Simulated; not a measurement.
# Se2O2Br2, r2SCAN: a self-consistent calculation at fixed positions

Program: an electronic-structure code (development build), plane waves with its own PAW datasets. The cell is a known structure type with other elements put in, at an estimated volume. It was generated, and needn't be a real material.

## Input

Lengths are in Å, energies in eV and positions fractional. Keys for the starting density, mixing and convergence are left out.

```yaml
crystal:
  lattice:
    - [3.800306, 0.0, 0.0]
    - [0.0, 3.293599, 0.0]
    - [0.0, 0.0, 7.553869]
  atoms:
    - { symbol: Se, position: [0.0, 0.5, 0.121] }
    - { symbol: Se, position: [0.5, 0.0, 0.879] }
    - { symbol: O, position: [0.0, 0.0, 0.97] }
    - { symbol: O, position: [0.5, 0.5, 0.03] }
    - { symbol: Br, position: [0.0, 0.0, 0.345] }
    - { symbol: Br, position: [0.5, 0.5, 0.655] }
kpoints:
  mp_grid: { grid: [5, 6, 3], shift: [0.0, 0.0, 0.5] }
magnetization:
  spin_polarized: false
scf:
  occupations: { method: fermi_dirac }
  lower_state_search: "off"
hamiltonian:
  pseudopotentials: { kind: paw }
  xc: r2scan
basis:
  ecutwfc: 500
```

## Result

- Free energy: -17668.6904 eV per cell, -2944.7817 eV per atom (its zero depends on the PAW datasets)
- Energy extrapolated to zero smearing: -17668.6534 eV per cell
- Valence electrons: 58
- k-points at the start of the run: 24
- Spin: not polarised

Electrons near each atom are the smooth valence density's integral over a sphere (radii in Å: Se 1.40, O 0.95, Br 1.40). The spheres may overlap, only waves up to 11 Å⁻¹ are summed, and the values aren't ionic charges.

| Atom | Electrons |
|---|---|
| Se 1 | 15.66 |
| Se 2 | 15.66 |
| O 3 | 5.80 |
| O 4 | 5.80 |
| Br 5 | 6.30 |
| Br 6 | 6.30 |

Long-wave Fourier components of the smooth valence density, as its integral over the cell times exp(-iG·r), in electrons:

| h k l | d, Å | Re | Im |
|---|---|---|---|
| 0 0 1 | 7.554 | 25.8 | 0.00 |
| 0 0 2 | 3.777 | 7.37 | 0.00 |
| 1 0 1 | 3.395 | 0.00 | -19.8 |
| 1 0 -1 | 3.395 | 0.00 | 19.8 |
| 0 1 1 | 3.019 | 0.00 | 11.8 |
| 0 1 -1 | 3.019 | 0.00 | -11.8 |
| 1 0 2 | 2.679 | 0.00 | -12.7 |
| 1 0 -2 | 2.679 | 0.00 | 12.7 |
| 0 0 3 | 2.518 | -2.14 | 0.00 |
| 1 1 0 | 2.489 | -7.51 | 0.00 |
| 1 -1 0 | 2.489 | -7.51 | 0.00 |
| 0 1 2 | 2.482 | 0.00 | 25.2 |
| 0 1 -2 | 2.482 | 0.00 | -25.2 |
| 1 1 1 | 2.364 | -7.69 | 0.00 |

This state isn't known to be the ground state.
